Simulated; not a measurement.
# Se2PtRb2, B3LYP: a self-consistent calculation at fixed positions

Program: an electronic-structure code (development build), plane waves with its own PAW datasets. The cell is a known structure type with other elements put in, at an estimated volume. It was generated, and needn't be a real material.

## Input

Lengths are in Å, energies in eV and positions fractional. Keys for the starting density, mixing and convergence are left out.

```yaml
crystal:
  lattice:
    - [0.0, 0.0, 3.76115]
    - [5.099251, -3.786982, 1.880575]
    - [5.099251, 3.786982, -1.880575]
  atoms:
    - { symbol: Se, position: [0.705, 0.795, 0.205] }
    - { symbol: Se, position: [0.295, 0.205, 0.795] }
    - { symbol: Pt, position: [0.0, 0.0, 0.0] }
    - { symbol: Rb, position: [0.5, 0.685, 0.685] }
    - { symbol: Rb, position: [0.5, 0.315, 0.315] }
kpoints:
  mp_grid: { grid: [4, 2, 2], shift: [0, 0, 0] }
magnetization:
  spin_polarized: false
scf:
  occupations: { method: fermi_dirac, width: 0.0531 }
hamiltonian:
  pseudopotentials: { kind: paw }
  xc: b3lyp
basis:
  ecutwfc: 420
```

## Result

The hybrid ran on the mesh above. Its free energy and density were then corrected to a 5×3×3 mesh, by adding the change that a BLYP run showed between the two meshes.

- Free energy: -30058.2624 eV per cell, -6011.6525 eV per atom (its zero depends on the PAW datasets)
- Valence electrons: 68
- k-points at the start of the run: 9
- Spin: not polarised

Electrons near each atom are the smooth valence density's integral over a sphere (radii in Å: Se 1.40, Pt 1.40, Rb 1.40). The spheres may overlap, only waves up to 11 Å⁻¹ are summed, and the values aren't ionic charges.

| Atom | Electrons |
|---|---|
| Se 1 | 15.26 |
| Se 2 | 15.26 |
| Pt 3 | 17.20 |
| Rb 4 | 7.46 |
| Rb 5 | 7.46 |

Long-wave Fourier components of the smooth valence density, as its integral over the cell times exp(-iG·r), in electrons:

| h k l | d, Å | Re | Im |
|---|---|---|---|
| 0 0 1 | 6.080 | 18.2 | 0.00 |
| 0 1 0 | 6.080 | 18.2 | 0.00 |
| 0 1 1 | 5.099 | 33.8 | 0.00 |
| 0 1 -1 | 3.787 | 2.50 | 0.00 |
| 1 0 -1 | 3.529 | -7.77 | 0.00 |
| 1 1 0 | 3.529 | -7.77 | 0.00 |
| 1 0 0 | 3.369 | -3.94 | 0.00 |
| 1 1 -1 | 3.369 | -3.94 | 0.00 |
| 0 2 1 | 3.101 | 25.4 | 0.00 |
| 0 1 2 | 3.101 | 25.4 | 0.00 |
| 0 0 2 | 3.040 | -13.4 | 0.00 |
| 0 2 0 | 3.040 | -13.4 | 0.00 |
| 1 0 -2 | 2.811 | 9.74 | 0.00 |
| 1 1 1 | 2.811 | 9.75 | 0.00 |

This state isn't known to be the ground state.
